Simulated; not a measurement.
# S4Si2, r2SCAN: a self-consistent calculation at fixed positions

Program: an electronic-structure code (development build), plane waves with its own PAW datasets. The cell is a known structure type with other elements put in, at an estimated volume. It was generated, and needn't be a real material.

## Input

Lengths are in Å, energies in eV and positions fractional. Keys for the starting density, mixing and convergence are left out.

```yaml
crystal:
  lattice:
    - [0.0, 5.539958, 0.0]
    - [5.799643, 0.0, 0.0]
    - [2.899822, 2.769979, -4.693575]
  atoms:
    - { symbol: S, position: [0.202, 0.121, 0.0] }
    - { symbol: S, position: [0.798, 0.879, 0.0] }
    - { symbol: S, position: [0.298, 0.621, 0.0] }
    - { symbol: S, position: [0.702, 0.379, 0.0] }
    - { symbol: Si, position: [0.25, 0.25, 0.5] }
    - { symbol: Si, position: [0.75, 0.75, 0.5] }
kpoints:
  mp_grid: { grid: [4, 4, 4], shift: [0.0, 0.0, 0.5] }
magnetization:
  spin_polarized: false
scf:
  occupations: { method: fermi_dirac }
  lower_state_search: "off"
hamiltonian:
  pseudopotentials: { kind: paw }
  xc: r2scan
basis:
  ecutwfc: 500
```

## Result

- Free energy: -4894.8842 eV per cell, -815.8140 eV per atom (its zero depends on the PAW datasets)
- Energy extrapolated to zero smearing: -4894.7860 eV per cell
- Valence electrons: 32
- k-points at the start of the run: 17
- Spin: not polarised

Electrons near each atom are the smooth valence density's integral over a sphere (radii in Å: S 1.32, Si 1.40). The spheres may overlap, only waves up to 11 Å⁻¹ are summed, and the values aren't ionic charges.

| Atom | Electrons |
|---|---|
| S 1 | 5.00 |
| S 2 | 5.00 |
| S 3 | 5.00 |
| S 4 | 5.00 |
| Si 5 | 2.64 |
| Si 6 | 2.64 |

Long-wave Fourier components of the smooth valence density, as its integral over the cell times exp(-iG·r), in electrons:

| h k l | d, Å | Re | Im |
|---|---|---|---|
| 0 0 1 | 4.694 | 12.7 | 0.00 |
| 1 1 1 | 4.006 | 6.62 | 0.00 |
| 1 -1 0 | 4.006 | 6.62 | 0.00 |
| 1 1 0 | 3.047 | 0.24 | 0.00 |
| 1 1 2 | 3.047 | 0.24 | 0.00 |
| 1 -1 1 | 3.047 | 0.24 | 0.00 |
| 1 -1 -1 | 3.047 | 0.24 | 0.00 |
| 0 2 1 | 2.900 | 2.31 | 0.00 |
| 2 0 1 | 2.770 | -5.68 | 0.00 |
| 1 2 1 | 2.478 | -6.43 | 0.00 |
| 1 2 2 | 2.478 | -6.43 | 0.00 |
| 1 -2 0 | 2.478 | 6.43 | 0.00 |
| 1 -2 -1 | 2.478 | 6.43 | 0.00 |
| 0 2 0 | 2.467 | -0.55 | 0.00 |

This state isn't known to be the ground state.
